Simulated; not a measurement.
# K2F5ORhNa, LDA: a self-consistent calculation at fixed positions

Program: an electronic-structure code (development build), plane waves with its own PAW datasets. The cell is a crystal's, with a point defect. It was generated, and needn't be a real material.

## Input

Lengths are in Å, energies in eV and positions fractional. Keys for the starting density, mixing and convergence are left out.

```yaml
crystal:
  lattice:
    - [0.045928, 4.304919, 4.094305]
    - [4.195131, 0.021506, 4.118727]
    - [4.226882, 4.361092, -0.010245]
  atoms:
    - { symbol: K, position: [0.256741, 0.218749, 0.24087] }
    - { symbol: K, position: [0.70435, 0.746747, 0.815095] }
    - { symbol: F, position: [0.758619, 0.206198, 0.287476] }
    - { symbol: F, position: [0.224815, 0.812775, 0.199138] }
    - { symbol: F, position: [0.30876, 0.707867, 0.738245] }
    - { symbol: F, position: [0.750119, 0.243424, 0.781746] }
    - { symbol: F, position: [0.253938, 0.226605, 0.713266] }
    - { symbol: O, position: [0.768347, 0.772275, 0.242292] }
    - { symbol: Rh, position: [0.994256, 0.988179, 0.004631] }
    - { symbol: Na, position: [0.4936, 0.50606, 0.501902] }
kpoints:
  mp_grid: { grid: [4, 4, 4], shift: [0.0, 0.0, 0.5] }
magnetization:
  spin_polarized: false
scf:
  occupations: { method: cold, width: 0.1432 }
  lower_state_search: "off"
hamiltonian:
  pseudopotentials: { kind: paw }
  xc: lda
total_charge: 1
basis:
  ecutwfc: 420
```

## Result

- Free energy: -15269.1825 eV per cell, -1526.9182 eV per atom (its zero depends on the PAW datasets)
- Energy extrapolated to zero smearing: -15269.1602 eV per cell
- Valence electrons: 84
- k-points at the start of the run: 32
- Spin: not polarised

Electrons near each atom are the smooth valence density's integral over a sphere (radii in Å: K 1.40, F 0.96, O 0.95, Rh 1.40, Na 1.40). The spheres may overlap, only waves up to 11 Å⁻¹ are summed, and the values aren't ionic charges.

| Atom | Electrons |
|---|---|
| K 1 | 7.80 |
| K 2 | 7.80 |
| F 3 | 6.58 |
| F 4 | 6.69 |
| F 5 | 6.60 |
| F 6 | 6.62 |
| F 7 | 6.61 |
| O 8 | 5.45 |
| Rh 9 | 16.51 |
| Na 10 | 8.88 |

Long-wave Fourier components of the smooth valence density, as its integral over the cell times exp(-iG·r), in electrons:

| h k l | d, Å | Re | Im |
|---|---|---|---|
| 0 0 1 | 4.891 | 9.10 | 0.49 |
| 1 1 1 | 4.876 | 8.68 | 0.28 |
| 0 1 0 | 4.845 | 11.5 | -0.13 |
| 1 0 0 | 4.807 | 3.06 | -0.70 |
| 1 0 1 | 4.322 | 19.1 | -3.33 |
| 0 1 1 | 4.188 | 19.1 | -0.92 |
| 1 1 0 | 4.112 | 20.9 | -1.40 |
| 1 1 2 | 3.035 | 14.4 | 2.49 |
| 0 1 -1 | 2.991 | 17.5 | 11.0 |
| 1 -1 0 | 2.980 | 16.7 | 1.83 |
| 2 1 1 | 2.966 | 17.2 | -0.10 |
| 1 2 1 | 2.939 | 17.4 | -3.19 |
| 1 0 -1 | 2.929 | 16.4 | 7.36 |
| 1 0 2 | 2.605 | -8.76 | 0.30 |

This state isn't known to be the ground state.
